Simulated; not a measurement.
# O12Ga4In4N6Pr6, a composed functional: a self-consistent calculation at fixed positions

Program: an electronic-structure code (development build), plane waves with its own PAW datasets. The cell is a stack of two films. It was generated, and needn't be a real material.

## Input

Lengths are in Å, energies in eV and positions fractional. Keys for the starting density, mixing and convergence are left out.

```yaml
crystal:
  lattice:
    - [3.600715, 0.0063, -0.012671]
    - [1.7949, -3.138115, -0.025852]
    - [-0.153706, 0.273356, 42.785166]
  atoms:
    - { symbol: O, position: [0.268042, 0.642726, 0.107163] }
    - { symbol: O, position: [0.259028, 0.661127, 0.350951] }
    - { symbol: O, position: [0.493905, 0.034062, 0.224904] }
    - { symbol: O, position: [0.501111, 0.054736, 0.476784] }
    - { symbol: O, position: [0.183573, 0.698726, 0.188445] }
    - { symbol: O, position: [0.221646, 0.649169, 0.431773] }
    - { symbol: O, position: [0.527906, 0.006405, 0.063637] }
    - { symbol: O, position: [0.569809, 0.963989, 0.308822] }
    - { symbol: O, position: [0.824977, 0.392105, 0.142206] }
    - { symbol: O, position: [0.886555, 0.331395, 0.389884] }
    - { symbol: O, position: [0.906426, 0.325044, 0.020812] }
    - { symbol: O, position: [0.846746, 0.338301, 0.268111] }
    - { symbol: Ga, position: [0.236617, 0.63155, 0.149318] }
    - { symbol: Ga, position: [0.227929, 0.6396, 0.391176] }
    - { symbol: Ga, position: [0.543324, 0.978075, 0.01935] }
    - { symbol: Ga, position: [0.591249, 0.998986, 0.266586] }
    - { symbol: In, position: [0.881655, 0.336686, 0.077234] }
    - { symbol: In, position: [0.883114, 0.341521, 0.33002] }
    - { symbol: In, position: [0.90561, 0.265674, 0.205498] }
    - { symbol: In, position: [0.843384, 0.291, 0.448803] }
    - { symbol: "N", position: [0.772938, 0.937001, 0.566274] }
    - { symbol: "N", position: [0.158496, 0.279613, 0.64663] }
    - { symbol: "N", position: [0.446837, 0.6192, 0.726113] }
    - { symbol: "N", position: [0.769643, 0.995908, 0.800775] }
    - { symbol: "N", position: [0.076289, 0.280778, 0.887116] }
    - { symbol: "N", position: [0.501256, 0.618021, 0.969609] }
    - { symbol: Pr, position: [0.154772, 0.245038, 0.52328] }
    - { symbol: Pr, position: [0.471049, 0.605362, 0.602371] }
    - { symbol: Pr, position: [0.776163, 0.963874, 0.686007] }
    - { symbol: Pr, position: [0.099544, 0.270619, 0.761069] }
    - { symbol: Pr, position: [0.461169, 0.61153, 0.842513] }
    - { symbol: Pr, position: [0.775717, 0.983301, 0.930132] }
kpoints:
  mp_grid: { grid: [6, 6, 1], shift: [0.5, 0.0, 0.0] }
magnetization:
  spin_polarized: false
scf:
  occupations: { method: fermi_dirac }
  lower_state_search: "off"
hamiltonian:
  pseudopotentials: { kind: paw }
  xc: { exchange: slater, correlation: vwn5 }
basis:
  ecutwfc: 420
```

## Result

- Free energy: -86089.4548 eV per cell, -2690.2955 eV per atom (its zero depends on the PAW datasets)
- Energy extrapolated to zero smearing: -86088.2652 eV per cell
- Valence electrons: 284
- k-points at the start of the run: 18
- Spin: not polarised

Electrons near each atom are the smooth valence density's integral over a sphere (radii in Å: O 0.95, Ga 1.40, In 1.40, N 1.02, Pr 1.40). The spheres may overlap, only waves up to 11 Å⁻¹ are summed, and the values aren't ionic charges.

| Atom | Electrons |
|---|---|
| O 1 | 5.61 |
| O 2 | 5.76 |
| O 3 | 5.75 |
| O 4 | 5.57 |
| O 5 | 5.86 |
| O 6 | 5.77 |
| O 7 | 5.70 |
| O 8 | 5.69 |
| O 9 | 5.60 |
| O 10 | 5.65 |
| O 11 | 5.59 |
| O 12 | 5.64 |
| Ga 13 | 13.56 |
| Ga 14 | 13.50 |
| Ga 15 | 12.27 |
| Ga 16 | 13.17 |
| In 17 | 11.47 |
| In 18 | 11.42 |
| In 19 | 11.79 |
| In 20 | 11.54 |
| N 21 | 4.59 |
| N 22 | 4.54 |
| N 23 | 4.64 |
| N 24 | 4.56 |
| N 25 | 4.50 |
| N 26 | 4.41 |
| Pr 27 | 10.46 |
| Pr 28 | 10.35 |
| Pr 29 | 10.36 |
| Pr 30 | 10.39 |
| Pr 31 | 10.32 |
| Pr 32 | 10.30 |

Long-wave Fourier components of the smooth valence density, as its integral over the cell times exp(-iG·r), in electrons:

| h k l | d, Å | Re | Im |
|---|---|---|---|
| 0 0 1 | 42.782 | -0.21 | -43.0 |
| 0 0 2 | 21.391 | -6.83 | -1.37 |
| 0 0 3 | 14.261 | 3.15 | -16.1 |
| 0 0 4 | 10.695 | -1.19 | 0.57 |
| 0 0 5 | 8.556 | 7.17 | -6.64 |
| 0 0 6 | 7.130 | -5.35 | -6.82 |
| 0 0 7 | 6.112 | 3.32 | -8.69 |
| 0 0 8 | 5.348 | -6.80 | -5.55 |
| 0 0 9 | 4.753 | -5.06 | -7.74 |
| 0 0 10 | 4.278 | -6.57 | -4.88 |
| 0 0 11 | 3.889 | -2.07 | -7.59 |
| 0 0 12 | 3.565 | 6.77 | -18.0 |
| 0 0 13 | 3.291 | 20.2 | 3.60 |
| 0 1 0 | 3.141 | -4.70 | -17.5 |

This state isn't known to be the ground state.
